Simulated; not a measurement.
# ReCaSr2O6, PBE +U: a self-consistent calculation at fixed positions

Program: an electronic-structure code (development build), plane waves with its own PAW datasets. The cell is a known structure type with other elements put in, at an estimated volume. It was generated, and needn't be a real material.

## Input

Lengths are in Å, energies in eV and positions fractional. Keys for the starting density, mixing and convergence are left out.

```yaml
crystal:
  lattice:
    - [0.0, 4.1663015, 4.1663015]
    - [4.1663015, 0.0, 4.1663015]
    - [4.1663015, 4.1663015, 0.0]
  atoms:
    - { symbol: Re, position: [0.0, 0.0, 0.0], spin: 1.0 }
    - { symbol: Ca, position: [0.5, 0.5, 0.5] }
    - { symbol: Sr, position: [0.25, 0.25, 0.25] }
    - { symbol: Sr, position: [0.75, 0.75, 0.75] }
    - { symbol: O, position: [0.77362398, 0.22637602, 0.22637602] }
    - { symbol: O, position: [0.22637602, 0.77362398, 0.77362398] }
    - { symbol: O, position: [0.22637602, 0.77362398, 0.22637602] }
    - { symbol: O, position: [0.77362398, 0.22637602, 0.77362398] }
    - { symbol: O, position: [0.22637602, 0.22637602, 0.77362398] }
    - { symbol: O, position: [0.77362398, 0.77362398, 0.22637602] }
kpoints:
  mp_grid: { grid: [4, 4, 4], shift: [0.0, 0.0, 0.0] }
magnetization:
  spin_polarized: true
scf:
  occupations: { method: fermi_dirac }
hamiltonian:
  pseudopotentials: { kind: paw }
  xc: pbe
  hubbard:
    projectors: all-electron-ortho-atomic
    sites: [{ species: Re, l: d, u_eff: 1.74 }]
basis:
  ecutwfc: 420
```

## Result

- Free energy: -23185.6637 eV per cell, -2318.5664 eV per atom (its zero depends on the PAW datasets)
- Energy extrapolated to zero smearing: -23185.6144 eV per cell
- Valence electrons: 81
- k-points at the start of the run: 8
- Spin: collinear
- Total spin moment of the cell: about 0.9 μB

Electrons near each atom are the smooth valence density's integral over a sphere (radii in Å: Re 1.40, Ca 1.40, Sr 1.40, O 0.95). The spheres may overlap, only waves up to 11 Å⁻¹ are summed, and the values aren't ionic charges. The spin moments are the program's own, from other spheres that don't overlap.

| Atom | Electrons | Spin moment, μB |
|---|---|---|
| Re 1 | 15.04 | 0.42 |
| Ca 2 | 8.81 | 0.01 |
| Sr 3 | 7.94 | 0.01 |
| Sr 4 | 7.94 | 0.01 |
| O 5 | 5.74 | 0.00 |
| O 6 | 5.74 | 0.00 |
| O 7 | 5.74 | 0.00 |
| O 8 | 5.74 | 0.00 |
| O 9 | 5.74 | 0.00 |
| O 10 | 5.74 | 0.00 |

Eigenvalues of the Hubbard occupation matrices (spin up; spin down):

- Re 1 5d: 0.44 0.44 0.61 0.61 0.61; 0.38 0.38 0.38 0.42 0.42

Long-wave Fourier components of the smooth valence density, as its integral over the cell times exp(-iG·r), in electrons:

| h k l | d, Å | Re | Im |
|---|---|---|---|
| 0 0 1 | 4.811 | 8.48 | 0.00 |
| 0 1 0 | 4.811 | 8.48 | 0.00 |
| 1 0 0 | 4.811 | 8.48 | 0.00 |
| 1 1 1 | 4.811 | 8.48 | 0.00 |
| 0 1 1 | 4.166 | 16.0 | 0.00 |
| 1 0 1 | 4.166 | 16.0 | 0.00 |
| 1 1 0 | 4.166 | 16.0 | 0.00 |
| 0 1 -1 | 2.946 | 14.2 | 0.00 |
| 1 0 -1 | 2.946 | 14.2 | 0.00 |
| 1 1 2 | 2.946 | 14.2 | 0.00 |
| 1 -1 0 | 2.946 | 14.2 | 0.00 |
| 1 2 1 | 2.946 | 14.2 | 0.00 |
| 2 1 1 | 2.946 | 14.2 | 0.00 |
| 0 1 2 | 2.512 | 0.60 | 0.00 |

This state isn't known to be the ground state.
